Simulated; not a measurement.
# Ru4S8, a composed functional: a self-consistent calculation at fixed positions

Program: an electronic-structure code (development build), plane waves with its own PAW datasets. The cell is a crystal's, with a point defect. It was generated, and needn't be a real material.

## Input

Lengths are in Å, energies in eV and positions fractional. Keys for the starting density, mixing and convergence are left out.

```yaml
crystal:
  lattice:
    - [6.687791, 0.000832, -0.000502]
    - [0.000832, 6.668781, -1.0e-06]
    - [-0.000502, -1.0e-06, 6.668076]
  atoms:
    - { symbol: Ru, position: [0.956949, 0.976322, 0.98447] }
    - { symbol: Ru, position: [0.481201, 0.010108, 0.517724] }
    - { symbol: Ru, position: [0.476418, 0.495638, 0.975248] }
    - { symbol: Ru, position: [0.026671, 0.476007, 0.487265] }
    - { symbol: S, position: [0.618802, 0.651832, 0.656548] }
    - { symbol: S, position: [0.857782, 0.370588, 0.113293] }
    - { symbol: S, position: [0.112421, 0.85509, 0.406924] }
    - { symbol: S, position: [0.386288, 0.142672, 0.866325] }
    - { symbol: S, position: [0.38572, 0.361754, 0.403211] }
    - { symbol: S, position: [0.096134, 0.576371, 0.856533] }
    - { symbol: S, position: [0.902281, 0.149574, 0.585579] }
    - { symbol: S, position: [0.635273, 0.90656, 0.150562] }
kpoints:
  mp_grid: { grid: [3, 3, 3], shift: [0.5, 0.5, 0.5] }
magnetization:
  spin_polarized: false
scf:
  occupations: { method: fermi_dirac, width: 0.049 }
  lower_state_search: "off"
hamiltonian:
  pseudopotentials: { kind: paw }
  xc: { exchange: { pbe: 0.17, b88: 0.83 }, correlation: pbe }
basis:
  ecutwfc: 420
```

## Result

- Free energy: -30800.1876 eV per cell, -2566.6823 eV per atom (its zero depends on the PAW datasets)
- Energy extrapolated to zero smearing: -30800.1543 eV per cell
- Valence electrons: 112
- k-points at the start of the run: 14
- Spin: not polarised

Electrons near each atom are the smooth valence density's integral over a sphere (radii in Å: Ru 1.40, S 1.32). The spheres may overlap, only waves up to 11 Å⁻¹ are summed, and the values aren't ionic charges.

| Atom | Electrons |
|---|---|
| Ru 1 | 14.47 |
| Ru 2 | 14.58 |
| Ru 3 | 14.54 |
| Ru 4 | 14.67 |
| S 5 | 4.96 |
| S 6 | 4.92 |
| S 7 | 4.95 |
| S 8 | 5.00 |
| S 9 | 5.00 |
| S 10 | 4.97 |
| S 11 | 5.00 |
| S 12 | 4.99 |

Long-wave Fourier components of the smooth valence density, as its integral over the cell times exp(-iG·r), in electrons:

| h k l | d, Å | Re | Im |
|---|---|---|---|
| 1 0 0 | 6.688 | 0.09 | -1.07 |
| 0 1 0 | 6.669 | -0.71 | -3.65 |
| 0 0 1 | 6.668 | -2.31 | 5.49 |
| 1 1 0 | 4.723 | -3.45 | 7.91 |
| 1 0 -1 | 4.722 | -2.98 | 10.2 |
| 1 -1 0 | 4.722 | 0.11 | 5.18 |
| 1 0 1 | 4.722 | 0.80 | 4.00 |
| 0 1 -1 | 4.715 | -0.98 | 4.13 |
| 0 1 1 | 4.715 | -1.98 | 2.22 |
| 1 1 -1 | 3.854 | 33.2 | 6.32 |
| 1 1 1 | 3.854 | 34.8 | 7.23 |
| 1 -1 -1 | 3.854 | 34.5 | -2.61 |
| 1 -1 1 | 3.853 | 35.4 | 4.46 |
| 2 0 0 | 3.344 | 41.5 | 7.41 |

This state isn't known to be the ground state.
